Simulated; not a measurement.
# As2Te2K2, PBE: a self-consistent calculation at fixed positions

Program: an electronic-structure code (development build), plane waves with its own PAW datasets. The cell is a known structure type with other elements put in, at an estimated volume. It was generated, and needn't be a real material.

## Input

Lengths are in Å, energies in eV and positions fractional. Keys for the starting density, mixing and convergence are left out.

```yaml
crystal:
  lattice:
    - [2.34116, 4.055007, 0.0]
    - [-2.34116, 4.055007, 0.0]
    - [0.0, 0.0, 10.36636]
  atoms:
    - { symbol: As, position: [0.3333, 0.3334, 0.25] }
    - { symbol: As, position: [0.6666, 0.6667, 0.75] }
    - { symbol: Te, position: [0.3333, 0.3334, 0.75] }
    - { symbol: Te, position: [0.6666, 0.6667, 0.25] }
    - { symbol: K, position: [0.0, 0.0, 0.0] }
    - { symbol: K, position: [0.0, 0.0, 0.5] }
kpoints:
  mp_grid: { grid: [5, 5, 2], shift: [0.0, 0.0, 0.5] }
magnetization:
  spin_polarized: false
scf:
  occupations: { method: fermi_dirac, width: 0.1133 }
  lower_state_search: "off"
hamiltonian:
  pseudopotentials: { kind: paw }
  xc: pbe
basis:
  ecutwfc: 420
```

## Result

- Free energy: -26749.1513 eV per cell, -4458.1919 eV per atom (its zero depends on the PAW datasets)
- Energy extrapolated to zero smearing: -26749.0609 eV per cell
- Valence electrons: 80
- k-points at the start of the run: 9
- Spin: not polarised

Electrons near each atom are the smooth valence density's integral over a sphere (radii in Å: As 1.40, Te 1.40, K 1.40). The spheres may overlap, only waves up to 11 Å⁻¹ are summed, and the values aren't ionic charges.

| Atom | Electrons |
|---|---|
| As 1 | 13.96 |
| As 2 | 13.96 |
| Te 3 | 14.13 |
| Te 4 | 14.13 |
| K 5 | 7.83 |
| K 6 | 7.83 |

Long-wave Fourier components of the smooth valence density, as its integral over the cell times exp(-iG·r), in electrons:

| h k l | d, Å | Re | Im |
|---|---|---|---|
| 0 0 2 | 5.183 | -37.7 | 0.00 |
| 0 1 0 | 4.055 | -11.1 | 0.01 |
| 1 0 0 | 4.055 | -11.1 | -0.01 |
| 1 1 0 | 4.055 | -11.1 | 0.00 |
| 0 1 1 | 3.776 | -0.55 | 0.00 |
| 0 1 -1 | 3.776 | 0.55 | 0.00 |
| 1 0 1 | 3.776 | -0.55 | 0.00 |
| 1 0 -1 | 3.776 | 0.55 | 0.00 |
| 1 1 1 | 3.776 | 0.55 | 0.00 |
| 1 1 -1 | 3.776 | -0.55 | 0.00 |
| 0 1 2 | 3.194 | 30.9 | -0.01 |
| 0 1 -2 | 3.194 | 30.9 | -0.01 |
| 1 0 2 | 3.194 | 30.9 | 0.01 |
| 1 0 -2 | 3.194 | 30.9 | 0.01 |

This state isn't known to be the ground state.
